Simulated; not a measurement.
# Y4Si4Na4, PBE: a self-consistent calculation at fixed positions

Program: an electronic-structure code (development build), plane waves with its own PAW datasets. The cell is a known structure type with other elements put in, at an estimated volume. It was generated, and needn't be a real material.

## Input

Lengths are in Å, energies in eV and positions fractional. Keys for the starting density, mixing and convergence are left out.

```yaml
crystal:
  lattice:
    - [7.638501, 0.0, 0.0]
    - [0.0, 4.527051, 0.0]
    - [0.0, 0.0, 8.512088]
  atoms:
    - { symbol: "Y", position: [0.01955, 0.25, 0.68067] }
    - { symbol: "Y", position: [0.48045, 0.75, 0.18067] }
    - { symbol: "Y", position: [0.51955, 0.25, 0.81933] }
    - { symbol: "Y", position: [0.98045, 0.75, 0.31933] }
    - { symbol: Si, position: [0.27059, 0.25, 0.3856] }
    - { symbol: Si, position: [0.22941, 0.75, 0.8856] }
    - { symbol: Si, position: [0.77059, 0.25, 0.1144] }
    - { symbol: Si, position: [0.72941, 0.75, 0.6144] }
    - { symbol: Na, position: [0.14414, 0.25, 0.06382] }
    - { symbol: Na, position: [0.35586, 0.75, 0.56382] }
    - { symbol: Na, position: [0.64414, 0.25, 0.43618] }
    - { symbol: Na, position: [0.85586, 0.75, 0.93618] }
kpoints:
  mp_grid: { grid: [3, 4, 2], shift: [0.0, 0.0, 0.0] }
magnetization:
  spin_polarized: false
scf:
  occupations: { method: fermi_dirac }
  lower_state_search: "off"
hamiltonian:
  pseudopotentials: { kind: paw }
  xc: pbe
basis:
  ecutwfc: 420
```

## Result

- Free energy: -23885.9330 eV per cell, -1990.4944 eV per atom (its zero depends on the PAW datasets)
- Energy extrapolated to zero smearing: -23885.8714 eV per cell
- Valence electrons: 96
- k-points at the start of the run: 12
- Spin: not polarised

Electrons near each atom are the smooth valence density's integral over a sphere (radii in Å: Y 1.40, Si 1.40, Na 1.40). The spheres may overlap, only waves up to 11 Å⁻¹ are summed, and the values aren't ionic charges.

| Atom | Electrons |
|---|---|
| Y 1 | 8.71 |
| Y 2 | 8.71 |
| Y 3 | 8.71 |
| Y 4 | 8.71 |
| Si 5 | 3.13 |
| Si 6 | 3.13 |
| Si 7 | 3.13 |
| Si 8 | 3.13 |
| Na 9 | 8.49 |
| Na 10 | 8.49 |
| Na 11 | 8.49 |
| Na 12 | 8.49 |

Long-wave Fourier components of the smooth valence density, as its integral over the cell times exp(-iG·r), in electrons:

| h k l | d, Å | Re | Im |
|---|---|---|---|
| 1 0 1 | 5.685 | 5.15 | 0.00 |
| 1 0 -1 | 5.685 | 5.15 | 0.00 |
| 0 0 2 | 4.256 | 3.69 | 0.00 |
| 0 1 1 | 3.997 | 7.73 | 0.00 |
| 0 1 -1 | 3.997 | -7.73 | 0.00 |
| 2 0 0 | 3.819 | 10.9 | 0.00 |
| 1 0 2 | 3.718 | -11.4 | 0.00 |
| 1 0 -2 | 3.718 | 11.4 | 0.00 |
| 1 1 1 | 3.541 | -14.3 | 0.00 |
| 1 1 -1 | 3.541 | -14.3 | 0.00 |
| 1 -1 1 | 3.541 | 14.3 | 0.00 |
| 1 -1 -1 | 3.541 | 14.3 | 0.00 |
| 2 0 1 | 3.485 | -4.26 | 0.00 |
| 2 0 -1 | 3.485 | 4.26 | 0.00 |

This state isn't known to be the ground state.
